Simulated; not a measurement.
# Au3Ga3Mg3, a composed functional: a self-consistent calculation at fixed positions

Program: an electronic-structure code (development build), plane waves with its own PAW datasets. The cell is strained, with displaced atoms. It was generated, and needn't be a real material.

## Input

Lengths are in Å, energies in eV and positions fractional. Keys for the starting density, mixing and convergence are left out.

```yaml
crystal:
  lattice:
    - [7.266052, 0.046148, 0.13097]
    - [-3.59306, 6.590301, -0.224353]
    - [0.05997, -0.083997, 3.353144]
  atoms:
    - { symbol: Au, position: [0.010691, 0.008132, 0.001725] }
    - { symbol: Au, position: [0.333695, 0.669497, 0.50725] }
    - { symbol: Au, position: [0.660205, 0.334256, 0.513594] }
    - { symbol: Ga, position: [0.295753, 0.006756, 0.460327] }
    - { symbol: Ga, position: [0.713132, 0.724846, 0.479647] }
    - { symbol: Ga, position: [0.997415, 0.287397, 0.505738] }
    - { symbol: Mg, position: [0.604257, 0.989099, 0.992431] }
    - { symbol: Mg, position: [0.407658, 0.407787, 0.012942] }
    - { symbol: Mg, position: [0.998702, 0.616185, 0.006706] }
kpoints:
  mp_grid: { grid: [2, 2, 3], shift: [0, 0, 0] }
magnetization:
  spin_polarized: false
scf:
  occupations: { method: gaussian, width: 0.0756 }
hamiltonian:
  pseudopotentials: { kind: paw }
  xc:
    exchange: pbe
    correlation: pbe
    exx: { coeff: 0.35, omega: 0.225 }
basis:
  ecutwfc: 420
```

## Result

The hybrid ran on the mesh above. Its free energy and density were then corrected to a 3×3×5 mesh, by adding the change that a PBE run showed between the two meshes.

- Free energy: -56587.6059 eV per cell, -6287.5118 eV per atom (its zero depends on the PAW datasets)
- Valence electrons: 126
- k-points at the start of the run: 8
- Spin: not polarised

Electrons near each atom are the smooth valence density's integral over a sphere (radii in Å: Au 1.40, Ga 1.40, Mg 1.40). The spheres may overlap, only waves up to 11 Å⁻¹ are summed, and the values aren't ionic charges.

| Atom | Electrons |
|---|---|
| Au 1 | 17.99 |
| Au 2 | 18.05 |
| Au 3 | 18.02 |
| Ga 4 | 12.06 |
| Ga 5 | 12.03 |
| Ga 6 | 11.98 |
| Mg 7 | 8.97 |
| Mg 8 | 9.01 |
| Mg 9 | 8.95 |

Long-wave Fourier components of the smooth valence density, as its integral over the cell times exp(-iG·r), in electrons:

| h k l | d, Å | Re | Im |
|---|---|---|---|
| 0 1 0 | 6.607 | 2.07 | 0.71 |
| 1 0 0 | 6.401 | -0.60 | -0.49 |
| 1 -1 0 | 6.328 | 2.02 | -0.03 |
| 1 1 0 | 3.789 | 17.6 | -8.22 |
| 1 -2 0 | 3.743 | 18.5 | -5.52 |
| 2 -1 0 | 3.631 | 15.8 | 7.48 |
| 0 0 1 | 3.349 | -19.1 | -2.28 |
| 0 2 0 | 3.303 | 2.66 | 0.00 |
| 2 0 0 | 3.201 | 5.98 | -1.13 |
| 2 -2 0 | 3.164 | 0.99 | 0.11 |
| 0 1 -1 | 3.048 | 12.6 | 2.91 |
| 1 -1 1 | 3.030 | 12.8 | -3.06 |
| 1 0 1 | 2.977 | 12.9 | -0.28 |
| 1 0 -1 | 2.957 | 16.6 | -0.74 |

This state isn't known to be the ground state.
